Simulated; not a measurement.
# Ce2S6Yb2, r2SCAN: a self-consistent calculation at fixed positions

Program: an electronic-structure code (development build), plane waves with its own PAW datasets. The cell is a known structure type with other elements put in, at an estimated volume. It was generated, and needn't be a real material.

## Input

Lengths are in Å, energies in eV and positions fractional. Keys for the starting density, mixing and convergence are left out.

```yaml
crystal:
  lattice:
    - [3.893702, 0.0, 0.0]
    - [1.946851, -6.276361, 0.0]
    - [0.0, 0.0, -9.521432]
  atoms:
    - { symbol: Ce, position: [0.74759, 0.50482, 0.75] }
    - { symbol: Ce, position: [0.25241, 0.49518, 0.25] }
    - { symbol: S, position: [0.0831, 0.8338, 0.75] }
    - { symbol: S, position: [0.9169, 0.1662, 0.25] }
    - { symbol: Yb, position: [0.0, 0.0, 0.0] }
    - { symbol: Yb, position: [0.0, 0.0, 0.5] }
    - { symbol: S, position: [0.35719, 0.28562, 0.9393] }
    - { symbol: S, position: [0.64281, 0.71438, 0.4393] }
    - { symbol: S, position: [0.64281, 0.71438, 0.0607] }
    - { symbol: S, position: [0.35719, 0.28562, 0.5607] }
kpoints:
  mp_grid: { grid: [5, 3, 2], shift: [0.0, 0.0, 0.5] }
magnetization:
  spin_polarized: false
scf:
  occupations: { method: fermi_dirac }
  lower_state_search: standard
hamiltonian:
  pseudopotentials: { kind: paw }
  xc: r2scan
basis:
  ecutwfc: 500
```

## Result

- Free energy: -46248.2680 eV per cell, -4624.8268 eV per atom (its zero depends on the PAW datasets)
- Energy extrapolated to zero smearing: -46247.9554 eV per cell
- Valence electrons: 108
- k-points at the start of the run: 8
- Spin: not polarised

Electrons near each atom are the smooth valence density's integral over a sphere (radii in Å: Ce 1.40, S 1.32, Yb 1.40). The spheres may overlap, only waves up to 11 Å⁻¹ are summed, and the values aren't ionic charges.

| Atom | Electrons |
|---|---|
| Ce 1 | 9.15 |
| Ce 2 | 9.15 |
| S 3 | 5.47 |
| S 4 | 5.47 |
| Yb 5 | 22.10 |
| Yb 6 | 22.10 |
| S 7 | 5.38 |
| S 8 | 5.38 |
| S 9 | 5.38 |
| S 10 | 5.38 |

Long-wave Fourier components of the smooth valence density, as its integral over the cell times exp(-iG·r), in electrons:

| h k l | d, Å | Re | Im |
|---|---|---|---|
| 0 1 0 | 6.276 | 25.2 | 0.00 |
| 0 1 1 | 5.240 | -1.85 | 0.00 |
| 0 1 -1 | 5.240 | 1.85 | 0.00 |
| 0 0 2 | 4.761 | 28.6 | 0.00 |
| 0 1 2 | 3.793 | 43.2 | 0.00 |
| 0 1 -2 | 3.793 | 43.2 | 0.00 |
| 1 0 0 | 3.719 | 33.6 | 0.00 |
| 1 1 0 | 3.719 | 33.6 | 0.00 |
| 1 0 1 | 3.464 | -3.84 | 0.00 |
| 1 0 -1 | 3.464 | 3.84 | 0.00 |
| 1 1 1 | 3.464 | 3.84 | 0.00 |
| 1 1 -1 | 3.464 | -3.84 | 0.00 |
| 0 2 0 | 3.138 | 30.1 | 0.00 |
| 0 2 1 | 2.981 | -5.74 | 0.00 |

This state isn't known to be the ground state.
